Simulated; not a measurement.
# TeBiCu3S3, B3LYP: a self-consistent calculation at fixed positions

Program: an electronic-structure code (development build), plane waves with its own PAW datasets. The cell is a known structure type with other elements put in, at an estimated volume. It was generated, and needn't be a real material.

## Input

Lengths are in Å, energies in eV and positions fractional. Keys for the starting density, mixing and convergence are left out.

```yaml
crystal:
  lattice:
    - [3.760915, 2.171365, 3.543279]
    - [-3.760915, 2.171365, 3.543279]
    - [0.0, -4.34273, 3.543279]
  atoms:
    - { symbol: Te, position: [0.25, 0.25, 0.25] }
    - { symbol: Bi, position: [0.5691, 0.5691, 0.5691] }
    - { symbol: Cu, position: [0.7684, 0.1991, 0.7684] }
    - { symbol: Cu, position: [0.7684, 0.7684, 0.1991] }
    - { symbol: Cu, position: [0.1991, 0.7684, 0.7684] }
    - { symbol: S, position: [0.9734, 0.4641, 0.9734] }
    - { symbol: S, position: [0.9734, 0.9734, 0.4641] }
    - { symbol: S, position: [0.4641, 0.9734, 0.9734] }
kpoints:
  mp_grid: { grid: [2, 2, 2], shift: [0, 0, 0] }
magnetization:
  spin_polarized: false
scf:
  occupations: { method: gaussian, width: 0.0219 }
hamiltonian:
  pseudopotentials: { kind: paw }
  xc: b3lyp
basis:
  ecutwfc: 420
```

## Result

The hybrid ran on the mesh above. Its free energy and density were then corrected to a 3×3×3 mesh, by adding the change that a BLYP run showed between the two meshes.

- Free energy: -42022.7187 eV per cell, -5252.8398 eV per atom (its zero depends on the PAW datasets)
- Valence electrons: 106
- k-points at the start of the run: 4
- Spin: not polarised

Electrons near each atom are the smooth valence density's integral over a sphere (radii in Å: Te 1.40, Bi 1.40, Cu 1.40, S 1.32). The spheres may overlap, only waves up to 11 Å⁻¹ are summed, and the values aren't ionic charges.

| Atom | Electrons |
|---|---|
| Te 1 | 14.11 |
| Bi 2 | 12.96 |
| Cu 3 | 18.67 |
| Cu 4 | 18.67 |
| Cu 5 | 18.67 |
| S 6 | 5.39 |
| S 7 | 5.39 |
| S 8 | 5.39 |

Long-wave Fourier components of the smooth valence density, as its integral over the cell times exp(-iG·r), in electrons:

| h k l | d, Å | Re | Im |
|---|---|---|---|
| 0 0 1 | 5.554 | 3.13 | 10.4 |
| 1 0 0 | 5.554 | 3.13 | 10.4 |
| 0 1 0 | 5.554 | 3.13 | 10.4 |
| 1 0 1 | 4.118 | 7.78 | 0.75 |
| 0 1 1 | 4.118 | 7.78 | 0.75 |
| 1 1 0 | 4.118 | 7.78 | 0.75 |
| 0 1 -1 | 3.761 | 4.09 | 0.00 |
| 1 0 -1 | 3.761 | 4.09 | 0.00 |
| 1 -1 0 | 3.761 | 4.09 | 0.00 |
| 1 1 1 | 3.543 | -15.1 | 60.8 |
| 1 -1 1 | 3.114 | -14.1 | -48.6 |
| 1 -1 -1 | 3.114 | -14.1 | 48.6 |
| 1 1 -1 | 3.114 | -14.1 | -48.6 |
| 0 0 2 | 2.777 | -36.5 | -5.02 |

This state isn't known to be the ground state.
